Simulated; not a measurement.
# O3BaTi, RPBE with spin-orbit coupling: a self-consistent calculation at fixed positions

Program: an electronic-structure code (development build), plane waves with its own PAW datasets. The cell is a known structure type with other elements put in, at an estimated volume. It was generated, and needn't be a real material.

## Input

Lengths are in Å, energies in eV and positions fractional. Keys for the starting density, mixing and convergence are left out.

```yaml
crystal:
  lattice:
    - [4.15764, 0.0, 0.0]
    - [0.0, 4.15764, 0.0]
    - [0.0, 0.0, 4.15764]
  atoms:
    - { symbol: O, position: [0.0, 0.5, 0.5] }
    - { symbol: O, position: [0.5, 0.0, 0.5] }
    - { symbol: O, position: [0.5, 0.5, 0.0] }
    - { symbol: Ba, position: [0.0, 0.0, 0.0] }
    - { symbol: Ti, position: [0.5, 0.5, 0.5], spin: 1, spin_axis: [0.0, 0.0, 1.0] }
kpoints:
  mp_grid: { grid: [4, 4, 4], shift: [0.0, 0.0, 0.0] }
magnetization:
  noncollinear: true
  spin_orbit: true
scf:
  occupations: { method: fermi_dirac }
hamiltonian:
  pseudopotentials: { kind: paw_fr }
  xc: rpbe
basis:
  ecutwfc: 420
```

## Result

- Free energy: -10183.1598 eV per cell, -2036.6320 eV per atom (its zero depends on the PAW datasets)
- Energy extrapolated to zero smearing: -10183.1597 eV per cell
- Valence electrons: 40
- k-points at the start of the run: 18
- Spin: spinor wavefunctions, with every site's spin moment under 0.01 μB

Electrons near each atom are the smooth valence density's integral over a sphere (radii in Å: O 0.95, Ba 1.40, Ti 1.40). The spheres may overlap, only waves up to 11 Å⁻¹ are summed, and the values aren't ionic charges.

| Atom | Electrons |
|---|---|
| O 1 | 5.64 |
| O 2 | 5.64 |
| O 3 | 5.64 |
| Ba 4 | 7.38 |
| Ti 5 | 11.15 |

Long-wave Fourier components of the smooth valence density, as its integral over the cell times exp(-iG·r), in electrons:

| h k l | d, Å | Re | Im |
|---|---|---|---|
| 0 0 1 | 4.158 | -8.55 | 0.00 |
| 0 1 0 | 4.158 | -8.55 | 0.00 |
| 1 0 0 | 4.158 | -8.55 | 0.00 |
| 0 1 1 | 2.940 | 5.84 | 0.00 |
| 0 1 -1 | 2.940 | 5.84 | 0.00 |
| 1 0 1 | 2.940 | 5.84 | 0.00 |
| 1 0 -1 | 2.940 | 5.84 | 0.00 |
| 1 1 0 | 2.940 | 5.84 | 0.00 |
| 1 -1 0 | 2.940 | 5.84 | 0.00 |
| 1 1 1 | 2.400 | 7.48 | 0.00 |
| 1 1 -1 | 2.400 | 7.48 | 0.00 |
| 1 -1 1 | 2.400 | 7.48 | 0.00 |
| 1 -1 -1 | 2.400 | 7.48 | 0.00 |
| 0 0 2 | 2.079 | 15.7 | 0.00 |

This state isn't known to be the ground state.
